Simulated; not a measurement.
# Cd4Ta2Se8K2, PBE: a self-consistent calculation at fixed positions

Program: an electronic-structure code (development build), plane waves with its own PAW datasets. The cell is a known structure type with other elements put in, then strained and with its atoms displaced. It was generated, and needn't be a real material.

## Input

Lengths are in Å, energies in eV and positions fractional. Keys for the starting density, mixing and convergence are left out.

```yaml
crystal:
  lattice:
    - [-7.669164, -0.06963, -0.047525]
    - [0.034868, -0.026618, 5.575005]
    - [0.102145, 9.23217, 2.743364]
  atoms:
    - { symbol: Cd, position: [0.746582, 0.821779, 0.216621] }
    - { symbol: Cd, position: [0.229609, 0.020268, 0.780226] }
    - { symbol: Ta, position: [0.743507, 0.285087, 0.217471] }
    - { symbol: Ta, position: [0.262454, 0.511696, 0.787641] }
    - { symbol: Se, position: [0.737463, 0.427917, 0.432703] }
    - { symbol: Se, position: [0.249905, 0.886725, 0.574766] }
    - { symbol: K, position: [0.76111, 0.854262, 0.635087] }
    - { symbol: K, position: [0.252157, 0.47805, 0.371083] }
    - { symbol: Se, position: [0.758752, 0.651966, 0.005292] }
    - { symbol: Se, position: [0.256653, 0.633893, 0.991666] }
    - { symbol: Cd, position: [0.011066, 0.392825, 0.994463] }
    - { symbol: Cd, position: [0.509584, 0.38677, 0.997819] }
    - { symbol: Se, position: [0.012718, 0.047184, 0.220065] }
    - { symbol: Se, position: [0.000399, 0.268283, 0.787795] }
    - { symbol: Se, position: [0.511175, 0.050181, 0.227446] }
    - { symbol: Se, position: [0.500081, 0.257421, 0.785169] }
kpoints:
  mp_grid: { grid: [3, 4, 2], shift: [0.0, 0.0, 0.0] }
magnetization:
  spin_polarized: false
scf:
  occupations: { method: fermi_dirac }
  lower_state_search: "off"
hamiltonian:
  pseudopotentials: { kind: paw }
  xc: pbe
basis:
  ecutwfc: 420
```

## Result

- Free energy: -99707.8026 eV per cell, -6231.7377 eV per atom (its zero depends on the PAW datasets)
- Energy extrapolated to zero smearing: -99707.5935 eV per cell
- Valence electrons: 252
- k-points at the start of the run: 14
- Spin: not polarised

Electrons near each atom are the smooth valence density's integral over a sphere (radii in Å: Cd 1.40, Ta 1.40, Se 1.40, K 1.40). The spheres may overlap, only waves up to 11 Å⁻¹ are summed, and the values aren't ionic charges.

| Atom | Electrons |
|---|---|
| Cd 1 | 19.39 |
| Cd 2 | 19.43 |
| Ta 3 | 11.90 |
| Ta 4 | 11.91 |
| Se 5 | 15.15 |
| Se 6 | 15.26 |
| K 7 | 7.82 |
| K 8 | 7.81 |
| Se 9 | 15.44 |
| Se 10 | 15.71 |
| Cd 11 | 19.43 |
| Cd 12 | 19.41 |
| Se 13 | 15.31 |
| Se 14 | 15.56 |
| Se 15 | 15.69 |
| Se 16 | 15.44 |

Long-wave Fourier components of the smooth valence density, as its integral over the cell times exp(-iG·r), in electrons:

| h k l | d, Å | Re | Im |
|---|---|---|---|
| 0 0 1 | 9.244 | 54.4 | 1.69 |
| 1 0 0 | 7.668 | 0.08 | -0.20 |
| 1 0 -1 | 5.956 | -56.3 | -3.73 |
| 1 0 1 | 5.849 | 59.7 | 3.29 |
| 0 1 0 | 5.351 | -12.0 | -24.8 |
| 0 1 1 | 5.323 | -19.7 | -22.0 |
| 0 0 2 | 4.622 | -21.6 | 4.53 |
| 1 -1 -1 | 4.408 | -0.76 | 16.4 |
| 1 -1 0 | 4.402 | 2.47 | -13.6 |
| 1 1 0 | 4.375 | 3.12 | -10.5 |
| 1 1 1 | 4.338 | 0.91 | 18.4 |
| 0 1 -1 | 4.154 | -45.3 | -2.94 |
| 0 1 2 | 4.114 | -45.8 | -10.4 |
| 1 0 -2 | 3.991 | -14.8 | 1.05 |

This state isn't known to be the ground state.
